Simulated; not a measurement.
# Cu2C4Rb2Pd, r2SCAN: a self-consistent calculation at fixed positions

Program: an electronic-structure code (development build), plane waves with its own PAW datasets. The cell is a crystal's, with a point defect. It was generated, and needn't be a real material.

## Input

Lengths are in Å, energies in eV and positions fractional. Keys for the starting density, mixing and convergence are left out.

```yaml
crystal:
  lattice:
    - [4.972039, 0.014041, 0.077902]
    - [0.014041, 5.217235, -0.012093]
    - [0.131014, -0.020337, 8.606797]
  atoms:
    - { symbol: Cu, position: [0.491298, 0.489497, 2.0e-06] }
    - { symbol: Cu, position: [0.486426, 0.491806, 0.500966] }
    - { symbol: C, position: [0.108553, 0.510725, 0.504319] }
    - { symbol: C, position: [0.490551, 0.115853, 0.998056] }
    - { symbol: C, position: [0.871802, 0.499414, 0.499159] }
    - { symbol: C, position: [0.48154, 0.881405, 0.010738] }
    - { symbol: Rb, position: [0.977187, 0.003615, 0.248505] }
    - { symbol: Rb, position: [0.973543, 0.997564, 0.759517] }
    - { symbol: Pd, position: [0.526083, 0.995192, 0.53301] }
  symmetry: { detect: false, time_reversal: true }
kpoints:
  mp_grid: { grid: [4, 4, 2], shift: [0.0, 0.5, 0.5] }
magnetization:
  spin_polarized: true
scf:
  occupations: { method: cold, width: 0.0164 }
  lower_state_search: "off"
hamiltonian:
  pseudopotentials: { kind: paw }
  xc: r2scan
total_charge: 2
basis:
  ecutwfc: 500
```

## Result

- Free energy: -27812.3594 eV per cell, -3090.2622 eV per atom (its zero depends on the PAW datasets)
- Energy extrapolated to zero smearing: -27812.3595 eV per cell
- Valence electrons: 88
- k-points at the start of the run: 16
- Spin: collinear
- Total spin moment of the cell: about 2.0 μB

Electrons near each atom are the smooth valence density's integral over a sphere (radii in Å: Cu 1.40, C 1.06, Rb 1.40, Pd 1.40). The spheres may overlap, only waves up to 11 Å⁻¹ are summed, and the values aren't ionic charges. The spin moments are the program's own, from other spheres that don't overlap.

| Atom | Electrons | Spin moment, μB |
|---|---|---|
| Cu 1 | 18.31 | 0.44 |
| Cu 2 | 18.77 | 0.24 |
| C 3 | 4.36 | 0.03 |
| C 4 | 4.20 | 0.06 |
| C 5 | 4.34 | 0.03 |
| C 6 | 4.15 | 0.07 |
| Rb 7 | 7.42 | 0.01 |
| Rb 8 | 7.43 | 0.01 |
| Pd 9 | 16.84 | 0.59 |

Long-wave Fourier components of the smooth valence density, as its integral over the cell times exp(-iG·r), in electrons:

| h k l | d, Å | Re | Im |
|---|---|---|---|
| 0 0 1 | 8.604 | -16.0 | 3.44 |
| 0 1 0 | 5.217 | -7.35 | -1.34 |
| 1 0 0 | 4.970 | -37.6 | 1.81 |
| 0 1 -1 | 4.471 | -2.59 | -3.51 |
| 0 1 1 | 4.452 | -2.88 | 1.84 |
| 1 0 1 | 4.362 | 2.89 | -5.42 |
| 0 0 2 | 4.302 | 46.4 | -5.88 |
| 1 0 -1 | 4.247 | 4.01 | 0.28 |
| 1 1 0 | 3.609 | 20.1 | 6.81 |
| 1 -1 0 | 3.588 | 19.9 | 3.78 |
| 1 1 1 | 3.351 | 11.7 | -4.55 |
| 1 -1 1 | 3.343 | 12.0 | -5.35 |
| 0 1 -2 | 3.327 | -29.9 | 3.25 |
| 0 1 2 | 3.311 | -28.9 | -5.69 |

This state isn't known to be the ground state.
